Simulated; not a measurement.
# Rh4Nd2, PBE: a self-consistent calculation at fixed positions

Program: an electronic-structure code (development build), plane waves with its own PAW datasets. The cell is a known structure type with other elements put in, at an estimated volume. It was generated, and needn't be a real material.

## Input

Lengths are in Å, energies in eV and positions fractional. Keys for the starting density, mixing and convergence are left out.

```yaml
crystal:
  lattice:
    - [0.0, 3.740835, 3.740835]
    - [3.740835, 0.0, 3.740835]
    - [3.740835, 3.740835, 0.0]
  atoms:
    - { symbol: Rh, position: [0.625, 0.625, 0.625] }
    - { symbol: Rh, position: [0.125, 0.625, 0.625] }
    - { symbol: Rh, position: [0.625, 0.625, 0.125] }
    - { symbol: Rh, position: [0.625, 0.125, 0.625] }
    - { symbol: Nd, position: [0.0, 0.0, 0.0] }
    - { symbol: Nd, position: [0.25, 0.25, 0.25] }
kpoints:
  mp_grid: { grid: [4, 4, 4], shift: [0.0, 0.0, 0.0] }
magnetization:
  spin_polarized: false
scf:
  occupations: { method: fermi_dirac }
  lower_state_search: "off"
hamiltonian:
  pseudopotentials: { kind: paw }
  xc: pbe
basis:
  ecutwfc: 420
```

## Result

- Free energy: -40274.7839 eV per cell, -6712.4640 eV per atom (its zero depends on the PAW datasets)
- Energy extrapolated to zero smearing: -40274.3095 eV per cell
- Valence electrons: 96
- k-points at the start of the run: 8
- Spin: not polarised

Electrons near each atom are the smooth valence density's integral over a sphere (radii in Å: Rh 1.40, Nd 1.40). The spheres may overlap, only waves up to 11 Å⁻¹ are summed, and the values aren't ionic charges.

| Atom | Electrons |
|---|---|
| Rh 1 | 16.44 |
| Rh 2 | 16.44 |
| Rh 3 | 16.44 |
| Rh 4 | 16.44 |
| Nd 5 | 11.71 |
| Nd 6 | 11.71 |

Long-wave Fourier components of the smooth valence density, as the integral over the cell of the density times exp(-iG·r), in electrons:

| h k l | d, Å | Re | Im |
|---|---|---|---|
| 0 1 0 | 4.319 | -9.67 | 9.67 |
| 1 0 0 | 4.319 | -9.67 | 9.67 |
| 1 1 1 | 4.319 | -9.67 | -9.67 |
| 0 0 1 | 4.319 | -9.67 | 9.67 |
| 1 2 1 | 2.645 | 10.8 | 0.00 |
| 2 1 1 | 2.645 | 10.8 | 0.00 |
| 0 1 -1 | 2.645 | 10.8 | 0.00 |
| 1 0 -1 | 2.645 | 10.8 | 0.00 |
| 1 1 2 | 2.645 | 10.8 | 0.00 |
| 1 -1 0 | 2.645 | 10.8 | 0.00 |
| 0 2 1 | 2.256 | 15.3 | 15.3 |
| 1 2 2 | 2.256 | 15.3 | -15.3 |
| 2 0 1 | 2.256 | 15.3 | 15.3 |
| 2 1 2 | 2.256 | 15.3 | -15.3 |

This state isn't known to be the ground state. Spin polarisation was switched off, and a magnetic state may lie much lower.
